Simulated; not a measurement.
# N2F6H6Ga2, r2SCAN: a self-consistent calculation at fixed positions

Program: an electronic-structure code (development build), plane waves with its own PAW datasets. The cell is strained, with displaced atoms. It was generated, and needn't be a real material.

## Input

Lengths are in Å, energies in eV and positions fractional. Keys for the starting density, mixing and convergence are left out.

```yaml
crystal:
  lattice:
    - [-5.407762, -0.025431, 0.016145]
    - [-0.025431, -5.460562, 0.038352]
    - [-0.001909, 2.695541, 4.866779]
  atoms:
    - { symbol: "N", position: [0.764293, 0.333656, 0.186036] }
    - { symbol: "N", position: [0.244216, 0.84572, 0.182301] }
    - { symbol: F, position: [0.735191, 0.956277, 0.417173] }
    - { symbol: F, position: [0.257723, 0.476159, 0.417333] }
    - { symbol: F, position: [0.510902, 0.406101, 0.800237] }
    - { symbol: F, position: [0.491648, 0.890057, 0.838303] }
    - { symbol: H, position: [0.691029, 0.54207, 0.270606] }
    - { symbol: H, position: [0.284552, 0.710988, 0.265539] }
    - { symbol: H, position: [0.284834, 0.048075, 0.291471] }
    - { symbol: H, position: [0.706514, 0.230878, 0.278024] }
    - { symbol: Ga, position: [0.735675, 0.143988, 0.778625] }
    - { symbol: Ga, position: [0.234961, 0.657008, 0.801132] }
    - { symbol: H, position: [0.932555, 0.361604, 0.2373] }
    - { symbol: H, position: [0.0477, 0.860507, 0.224388] }
    - { symbol: F, position: [0.011157, 0.379099, 0.78501] }
    - { symbol: F, position: [0.011266, 0.865917, 0.761867] }
kpoints:
  mp_grid: { grid: [4, 4, 4], shift: [0.0, 0.0, 0.0] }
magnetization:
  spin_polarized: false
scf:
  occupations: { method: fermi_dirac, width: 0.1009 }
  lower_state_search: "off"
hamiltonian:
  pseudopotentials: { kind: paw }
  xc: r2scan
basis:
  ecutwfc: 500
```

## Result

- Free energy: -13312.8719 eV per cell, -832.0545 eV per atom (its zero depends on the PAW datasets)
- Energy extrapolated to zero smearing: -13312.8719 eV per cell
- Valence electrons: 84
- k-points at the start of the run: 36
- Spin: not polarised

Electrons near each atom are the smooth valence density's integral over a sphere (radii in Å: N 1.02, F 0.96, H 0.66, Ga 1.40). The spheres may overlap, only waves up to 11 Å⁻¹ are summed, and the values aren't ionic charges.

| Atom | Electrons |
|---|---|
| N 1 | 5.62 |
| N 2 | 5.54 |
| F 3 | 6.78 |
| F 4 | 6.75 |
| F 5 | 6.80 |
| F 6 | 6.80 |
| H 7 | 0.84 |
| H 8 | 0.87 |
| H 9 | 0.97 |
| H 10 | 1.03 |
| Ga 11 | 13.10 |
| Ga 12 | 13.78 |
| H 13 | 1.11 |
| H 14 | 0.86 |
| F 15 | 6.78 |
| F 16 | 6.84 |

Long-wave Fourier components of the smooth valence density, as its integral over the cell times exp(-iG·r), in electrons:

| h k l | d, Å | Re | Im |
|---|---|---|---|
| 1 0 0 | 5.407 | 0.28 | -0.86 |
| 0 0 1 | 4.886 | 4.70 | 26.4 |
| 0 1 0 | 4.795 | -0.08 | 1.99 |
| 0 1 -1 | 4.738 | 0.50 | 1.47 |
| 1 0 1 | 3.636 | -1.54 | -1.02 |
| 1 0 -1 | 3.615 | -2.41 | -1.99 |
| 1 1 0 | 3.608 | 20.2 | 18.0 |
| 1 1 -1 | 3.573 | 18.7 | -19.3 |
| 1 -1 0 | 3.568 | -22.6 | 15.8 |
| 1 -1 1 | 3.554 | -18.0 | -17.7 |
| 0 1 1 | 2.815 | -0.60 | 0.72 |
| 0 1 -2 | 2.780 | 3.16 | 2.69 |
| 0 2 -1 | 2.730 | -13.8 | 5.34 |
| 2 0 0 | 2.704 | -13.7 | -4.98 |

This state isn't known to be the ground state.
